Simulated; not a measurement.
# LaC2NiO5, a composed functional: a self-consistent calculation at fixed positions

Program: an electronic-structure code (development build), plane waves with its own PAW datasets. The cell is a crystal's, with a point defect. It was generated, and needn't be a real material.

## Input

Lengths are in Å, energies in eV and positions fractional. Keys for the starting density, mixing and convergence are left out.

```yaml
crystal:
  lattice:
    - [0.083431, 5.129663, 0.044344]
    - [3.367837, 0.054178, 0.006121]
    - [1.716366, 2.54832, -4.980571]
  atoms:
    - { symbol: La, position: [0.997904, 0.979471, 0.994578] }
    - { symbol: C, position: [0.719708, 0.188671, 0.594457] }
    - { symbol: C, position: [0.254698, 0.794102, 0.415321] }
    - { symbol: Ni, position: [0.484554, 0.492279, 0.015802] }
    - { symbol: O, position: [0.114089, 0.348656, 0.28674] }
    - { symbol: O, position: [0.61934, 0.360143, 0.2832] }
    - { symbol: O, position: [0.912051, 0.640288, 0.706671] }
    - { symbol: O, position: [0.403068, 0.661521, 0.709802] }
    - { symbol: O, position: [0.490451, 0.002214, 0.995325] }
kpoints:
  mp_grid: { grid: [4, 6, 4], shift: [0.5, 0.0, 0.0] }
magnetization:
  spin_polarized: false
scf:
  occupations: { method: fermi_dirac }
  lower_state_search: "off"
hamiltonian:
  pseudopotentials: { kind: paw }
  xc: { exchange: b88, correlation: none }
basis:
  ecutwfc: 420
```

## Result

- Free energy: -15282.7594 eV per cell, -1698.0844 eV per atom (its zero depends on the PAW datasets)
- Energy extrapolated to zero smearing: -15282.7136 eV per cell
- Valence electrons: 67
- k-points at the start of the run: 48
- Spin: not polarised

Electrons near each atom are the smooth valence density's integral over a sphere (radii in Å: La 1.40, C 1.06, Ni 1.38, O 0.95). The spheres may overlap, only waves up to 11 Å⁻¹ are summed, and the values aren't ionic charges.

| Atom | Electrons |
|---|---|
| La 1 | 8.33 |
| C 2 | 3.01 |
| C 3 | 3.09 |
| Ni 4 | 19.88 |
| O 5 | 5.63 |
| O 6 | 5.60 |
| O 7 | 5.62 |
| O 8 | 5.57 |
| O 9 | 5.93 |

Long-wave Fourier components of the smooth valence density, as its integral over the cell times exp(-iG·r), in electrons:

| h k l | d, Å | Re | Im |
|---|---|---|---|
| 0 0 1 | 5.005 | 18.1 | -1.16 |
| 1 0 0 | 4.596 | -14.5 | -1.88 |
| 1 0 1 | 4.532 | -16.4 | -0.12 |
| 0 1 0 | 3.194 | -14.3 | 0.10 |
| 0 1 1 | 3.188 | -15.5 | 1.49 |
| 1 1 1 | 2.857 | 8.60 | 0.54 |
| 1 0 -1 | 2.819 | -11.5 | -2.56 |
| 1 0 2 | 2.775 | -10.3 | 1.16 |
| 1 -1 0 | 2.773 | 7.79 | -0.15 |
| 2 0 1 | 2.563 | 6.58 | 4.37 |
| 0 0 2 | 2.503 | 6.31 | -2.63 |
| 1 1 0 | 2.494 | 13.8 | 1.63 |
| 1 1 2 | 2.468 | 13.3 | 0.36 |
| 1 -1 -1 | 2.433 | 13.8 | 2.13 |

This state isn't known to be the ground state.
